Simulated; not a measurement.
# TlS2, Hartree-Fock: a self-consistent calculation at fixed positions

Program: an electronic-structure code (development build), plane waves with its own PAW datasets. The cell is a crystal's, with a point defect. It was generated, and needn't be a real material.

## Input

Lengths are in Å, energies in eV and positions fractional. Keys for the starting density, mixing and convergence are left out.

```yaml
crystal:
  lattice:
    - [1.893002, 3.199063, 0.021621]
    - [-1.846985, 3.172495, 0.030747]
    - [-0.017049, 0.056488, 6.489042]
  atoms:
    - { symbol: Tl, position: [0.070047, 0.967476, 0.526188] }
    - { symbol: S, position: [0.338677, 0.347898, 0.256626] }
    - { symbol: S, position: [0.638074, 0.651413, 0.767239] }
kpoints:
  mp_grid: { grid: [3, 3, 2], shift: [0, 0, 0] }
magnetization:
  spin_polarized: false
scf:
  occupations: { method: fermi_dirac }
hamiltonian:
  pseudopotentials: { kind: paw }
  xc: hf
basis:
  ecutwfc: 420
```

## Result

The hybrid ran on the mesh above. Its free energy and density were then corrected to a 6×6×3 mesh, by adding the change that a PBE run showed between the two meshes.

- Free energy: -13084.1343 eV per cell, -4361.3781 eV per atom (its zero depends on the PAW datasets)
- Valence electrons: 25
- k-points at the start of the run: 10
- Spin: not polarised

Electrons near each atom are the smooth valence density's integral over a sphere (radii in Å: Tl 1.40, S 1.32). The spheres may overlap, only waves up to 11 Å⁻¹ are summed, and the values aren't ionic charges.

| Atom | Electrons |
|---|---|
| Tl 1 | 11.17 |
| S 2 | 5.07 |
| S 3 | 5.21 |

Long-wave Fourier components of the smooth valence density, as its integral over the cell times exp(-iG·r), in electrons:

| h k l | d, Å | Re | Im |
|---|---|---|---|
| 0 0 1 | 6.488 | -10.4 | 1.78 |
| 1 0 0 | 3.245 | 3.26 | -3.44 |
| 0 0 2 | 3.244 | 1.33 | -1.54 |
| 0 1 0 | 3.205 | 3.77 | 1.47 |
| 1 1 0 | 3.185 | 5.32 | -1.96 |
| 1 0 1 | 2.907 | -9.45 | 3.79 |
| 1 0 -1 | 2.898 | -2.57 | 2.37 |
| 0 1 1 | 2.889 | -10.6 | 0.04 |
| 1 1 1 | 2.879 | -1.64 | 2.54 |
| 0 1 -1 | 2.859 | -2.20 | -2.09 |
| 1 1 -1 | 2.840 | -10.8 | -0.16 |
| 1 0 2 | 2.299 | 5.06 | -3.60 |
| 0 1 2 | 2.295 | 6.38 | -0.81 |
| 1 1 2 | 2.292 | 4.96 | -2.58 |

This state isn't known to be the ground state.
